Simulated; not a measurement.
# Ce4Br4Sn4, PBE: a self-consistent calculation at fixed positions

Program: an electronic-structure code (development build), plane waves with its own PAW datasets. The cell is a known structure type with other elements put in, then strained and with its atoms displaced. It was generated, and needn't be a real material.

## Input

Lengths are in Å, energies in eV and positions fractional. Keys for the starting density, mixing and convergence are left out.

```yaml
crystal:
  lattice:
    - [7.966158, 0.005068, 0.026618]
    - [0.005357, 8.939157, -0.075179]
    - [0.016618, -0.044406, 5.177654]
  atoms:
    - { symbol: Ce, position: [0.47665, 0.169724, 0.775779] }
    - { symbol: Ce, position: [0.507889, 0.812924, 0.239237] }
    - { symbol: Ce, position: [0.970835, 0.65609, 0.160069] }
    - { symbol: Ce, position: [0.915164, 0.258944, 0.796694] }
    - { symbol: Br, position: [0.659463, 0.612356, 0.752267] }
    - { symbol: Br, position: [0.275183, 0.380924, 0.292444] }
    - { symbol: Br, position: [0.792935, 0.092367, 0.245468] }
    - { symbol: Br, position: [0.213623, 0.912909, 0.712248] }
    - { symbol: Sn, position: [0.881391, 0.874265, 0.824158] }
    - { symbol: Sn, position: [0.220862, 0.069627, 0.241895] }
    - { symbol: Sn, position: [0.701805, 0.384106, 0.220478] }
    - { symbol: Sn, position: [0.288172, 0.563904, 0.778593] }
kpoints:
  mp_grid: { grid: [3, 2, 4], shift: [0.0, 0.5, 0.0] }
magnetization:
  spin_polarized: false
scf:
  occupations: { method: fermi_dirac }
  lower_state_search: "off"
hamiltonian:
  pseudopotentials: { kind: paw }
  xc: pbe
basis:
  ecutwfc: 420
```

## Result

- Free energy: -61533.1120 eV per cell, -5127.7593 eV per atom (its zero depends on the PAW datasets)
- Energy extrapolated to zero smearing: -61532.5008 eV per cell
- Valence electrons: 132
- k-points at the start of the run: 12
- Spin: not polarised

Electrons near each atom are the smooth valence density's integral over a sphere (radii in Å: Ce 1.40, Br 1.40, Sn 1.40). The spheres may overlap, only waves up to 11 Å⁻¹ are summed, and the values aren't ionic charges.

| Atom | Electrons |
|---|---|
| Ce 1 | 9.28 |
| Ce 2 | 9.26 |
| Ce 3 | 9.38 |
| Ce 4 | 9.33 |
| Br 5 | 6.05 |
| Br 6 | 6.04 |
| Br 7 | 6.13 |
| Br 8 | 6.11 |
| Sn 9 | 12.35 |
| Sn 10 | 12.25 |
| Sn 11 | 12.31 |
| Sn 12 | 12.14 |

Long-wave Fourier components of the smooth valence density, as its integral over the cell times exp(-iG·r), in electrons:

| h k l | d, Å | Re | Im |
|---|---|---|---|
| 0 1 0 | 8.938 | 3.15 | -1.50 |
| 1 0 0 | 7.966 | 2.19 | 1.06 |
| 1 1 0 | 5.951 | 7.45 | 0.17 |
| 1 -1 0 | 5.943 | 3.37 | -8.40 |
| 0 0 1 | 5.177 | 16.5 | -0.33 |
| 0 1 -1 | 4.513 | 6.87 | 4.75 |
| 0 2 0 | 4.469 | 1.08 | -1.65 |
| 0 1 1 | 4.447 | -8.74 | 2.17 |
| 1 0 1 | 4.354 | 9.22 | 10.6 |
| 1 0 -1 | 4.328 | 3.93 | 3.01 |
| 2 0 0 | 3.983 | -16.5 | 12.8 |
| 1 -1 1 | 3.935 | -12.8 | 2.52 |
| 1 1 -1 | 3.918 | 20.1 | -1.80 |
| 1 2 0 | 3.900 | -16.7 | -14.0 |

This state isn't known to be the ground state.
